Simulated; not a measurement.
# Nb2O8Dy2, r2SCAN: a self-consistent calculation at fixed positions

Program: an electronic-structure code (development build), plane waves with its own PAW datasets. The cell is a known structure type with other elements put in, at an estimated volume. It was generated, and needn't be a real material.

## Input

Lengths are in Å, energies in eV and positions fractional. Keys for the starting density, mixing and convergence are left out.

```yaml
crystal:
  lattice:
    - [5.361541, 0.0, 0.0]
    - [0.0, 5.515765, 0.0]
    - [-0.592662, 0.0, 5.137967]
  atoms:
    - { symbol: Nb, position: [0.25, 0.3069, 0.0] }
    - { symbol: Nb, position: [0.75, 0.6931, 0.0] }
    - { symbol: O, position: [0.4965, 0.4348, 0.2688] }
    - { symbol: O, position: [0.0035, 0.4348, 0.7312] }
    - { symbol: O, position: [0.5035, 0.5652, 0.7312] }
    - { symbol: O, position: [0.9965, 0.5652, 0.2688] }
    - { symbol: O, position: [0.0997, 0.0868, 0.2534] }
    - { symbol: O, position: [0.4003, 0.0868, 0.7466] }
    - { symbol: O, position: [0.9003, 0.9132, 0.7466] }
    - { symbol: O, position: [0.5997, 0.9132, 0.2534] }
    - { symbol: Dy, position: [0.25, 0.7656, 0.5] }
    - { symbol: Dy, position: [0.75, 0.2344, 0.5] }
kpoints:
  mp_grid: { grid: [4, 3, 4], shift: [0.5, 0.0, 0.0] }
magnetization:
  spin_polarized: false
scf:
  occupations: { method: fermi_dirac }
  lower_state_search: standard
hamiltonian:
  pseudopotentials: { kind: paw }
  xc: r2scan
basis:
  ecutwfc: 500
```

## Result

- Free energy: -34917.5473 eV per cell, -2909.7956 eV per atom (its zero depends on the PAW datasets)
- Energy extrapolated to zero smearing: -34917.2972 eV per cell
- Valence electrons: 114
- k-points at the start of the run: 16
- Spin: not polarised

Electrons near each atom are the smooth valence density's integral over a sphere (radii in Å: Nb 1.40, O 0.95, Dy 1.40). The spheres may overlap, only waves up to 11 Å⁻¹ are summed, and the values aren't ionic charges.

| Atom | Electrons |
|---|---|
| Nb 1 | 11.58 |
| Nb 2 | 11.58 |
| O 3 | 5.83 |
| O 4 | 5.83 |
| O 5 | 5.83 |
| O 6 | 5.83 |
| O 7 | 5.68 |
| O 8 | 5.68 |
| O 9 | 5.68 |
| O 10 | 5.68 |
| Dy 11 | 18.11 |
| Dy 12 | 18.11 |

Long-wave Fourier components of the smooth valence density, as the integral over the cell of the density times exp(-iG·r), in electrons:

| h k l | d, Å | Re | Im |
|---|---|---|---|
| 0 1 0 | 5.516 | -4.97 | 0.00 |
| 0 0 1 | 5.138 | -16.5 | 0.00 |
| 1 1 0 | 3.832 | 7.09 | 0.00 |
| 1 -1 0 | 3.832 | -7.09 | 0.00 |
| 0 1 1 | 3.760 | -6.53 | 0.00 |
| 0 1 -1 | 3.760 | -6.53 | 0.00 |
| 1 1 -1 | 3.200 | -38.7 | 0.00 |
| 1 -1 -1 | 3.200 | 38.7 | 0.00 |
| 1 1 1 | 2.957 | -37.2 | 0.00 |
| 1 -1 1 | 2.957 | 37.2 | 0.00 |
| 0 2 0 | 2.758 | -12.7 | 0.00 |
| 2 0 0 | 2.663 | -12.7 | 0.00 |
| 0 0 2 | 2.569 | 1.32 | 0.00 |
| 2 0 -1 | 2.483 | 23.5 | 0.00 |

This state isn't known to be the ground state. Spin polarisation was switched off, and a magnetic state may lie much lower.
